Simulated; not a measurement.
# GeRbI3, r2SCAN: a self-consistent calculation at fixed positions

Program: an electronic-structure code (development build), plane waves with its own PAW datasets. The cell is disordered. It was generated, and needn't be a real material.

## Input

Lengths are in Å, energies in eV and positions fractional. Keys for the starting density, mixing and convergence are left out.

```yaml
crystal:
  lattice:
    - [5.949323, 0.573618, -0.556037]
    - [-0.380553, 6.154017, -0.040319]
    - [0.27532, 0.497066, 6.11562]
  atoms:
    - { symbol: Ge, position: [0.809535, 0.299299, 0.665866] }
    - { symbol: Rb, position: [0.545463, 0.798562, 0.824747] }
    - { symbol: I, position: [0.083857, 0.936626, 0.221019] }
    - { symbol: I, position: [0.285566, 0.33276, 0.549393] }
    - { symbol: I, position: [0.63709, 0.269418, 0.173747] }
kpoints:
  mp_grid: { grid: [3, 3, 3], shift: [0.0, 0.5, 0.5] }
magnetization:
  spin_polarized: false
scf:
  occupations: { method: gaussian, width: 0.0313 }
  lower_state_search: "off"
hamiltonian:
  pseudopotentials: { kind: paw }
  xc: r2scan
basis:
  ecutwfc: 500
```

## Result

- Free energy: -30165.8480 eV per cell, -6033.1696 eV per atom (its zero depends on the PAW datasets)
- Energy extrapolated to zero smearing: -30165.8459 eV per cell
- Valence electrons: 74
- k-points at the start of the run: 14
- Spin: not polarised

Electrons near each atom are the smooth valence density's integral over a sphere (radii in Å: Ge 1.40, Rb 1.40, I 1.40). The spheres may overlap, only waves up to 11 Å⁻¹ are summed, and the values aren't ionic charges.

| Atom | Electrons |
|---|---|
| Ge 1 | 12.31 |
| Rb 2 | 7.45 |
| I 3 | 15.07 |
| I 4 | 15.04 |
| I 5 | 15.05 |

Long-wave Fourier components of the smooth valence density, as the integral over the cell of the density times exp(-iG·r), in electrons:

| h k l | d, Å | Re | Im |
|---|---|---|---|
| 0 1 0 | 6.146 | 2.89 | -26.7 |
| 0 0 1 | 6.121 | -7.47 | -6.32 |
| 1 0 0 | 5.994 | -2.26 | 2.74 |
| 0 1 1 | 4.504 | 11.6 | -0.15 |
| 1 0 -1 | 4.377 | 0.57 | 17.0 |
| 1 1 0 | 4.374 | 19.7 | 2.36 |
| 1 -1 0 | 4.212 | 0.11 | -9.52 |
| 1 0 1 | 4.194 | -7.96 | 4.76 |
| 0 1 -1 | 4.187 | 8.50 | 26.8 |
| 1 -1 -1 | 3.607 | 15.3 | -1.36 |
| 1 1 1 | 3.594 | 20.5 | -21.4 |
| 1 1 -1 | 3.524 | -1.95 | 14.4 |
| 1 -1 1 | 3.347 | -28.9 | -12.1 |
| 0 2 0 | 3.073 | -19.4 | 26.8 |

This state isn't known to be the ground state.
